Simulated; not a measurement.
# S, r2SCAN: a self-consistent calculation at fixed positions

Program: an electronic-structure code (development build), plane waves with its own PAW datasets. The system is an isolated atom, molecule or cluster in a periodic box.

## Input

Lengths are in Å, energies in eV and positions fractional. Keys for the starting density, mixing and convergence are left out.

```yaml
crystal:
  lattice:
    - [9.759091, 0.0, 0.0]
    - [0.0, 8.739424, 0.0]
    - [0.0, 0.0, 10.470714]
  atoms:
    - { symbol: S, position: [0.10778, 0.801548, 0.279793] }
kpoints:
  mp_grid: { grid: [1, 1, 1], shift: [0.0, 0.0, 0.0] }
magnetization:
  spin_polarized: false
scf:
  occupations: { method: fermi_dirac, width: 0.1398 }
  lower_state_search: "off"
hamiltonian:
  pseudopotentials: { kind: paw }
  xc: r2scan
basis:
  ecutwfc: 500
```

## Result

- Free energy: -901.8589 eV per cell, -901.8589 eV per atom (its zero depends on the PAW datasets)
- Energy extrapolated to zero smearing: -901.5919 eV per cell
- Valence electrons: 6
- k-points at the start of the run: 1
- Spin: not polarised

Electrons near each atom are the smooth valence density's integral over a sphere (radii in Å: S 1.32). The spheres may overlap, only waves up to 11 Å⁻¹ are summed, and the values aren't ionic charges.

| Atom | Electrons |
|---|---|
| S 1 | 4.69 |

Long-wave Fourier components of the smooth valence density, as its integral over the cell times exp(-iG·r), in electrons:

| h k l | d, Å | Re | Im |
|---|---|---|---|
| 0 0 1 | 10.471 | -1.04 | -5.46 |
| 1 0 0 | 9.759 | 4.29 | -3.44 |
| 0 1 0 | 8.739 | 1.71 | 5.10 |
| 1 0 1 | 7.139 | -3.88 | -3.31 |
| 1 0 -1 | 7.139 | 2.40 | 4.50 |
| 0 1 1 | 6.710 | 4.36 | -2.44 |
| 0 1 -1 | 6.710 | -4.95 | 0.68 |
| 1 1 0 | 6.511 | 4.16 | 2.66 |
| 1 -1 0 | 6.511 | -1.71 | -4.64 |
| 1 1 1 | 5.529 | 1.71 | -4.26 |
| 1 1 -1 | 5.529 | -3.15 | 3.34 |
| 1 -1 1 | 5.529 | -3.94 | 2.36 |
| 1 -1 -1 | 5.529 | 4.53 | -0.76 |
| 0 0 2 | 5.235 | -4.14 | 1.63 |

This state isn't known to be the ground state.
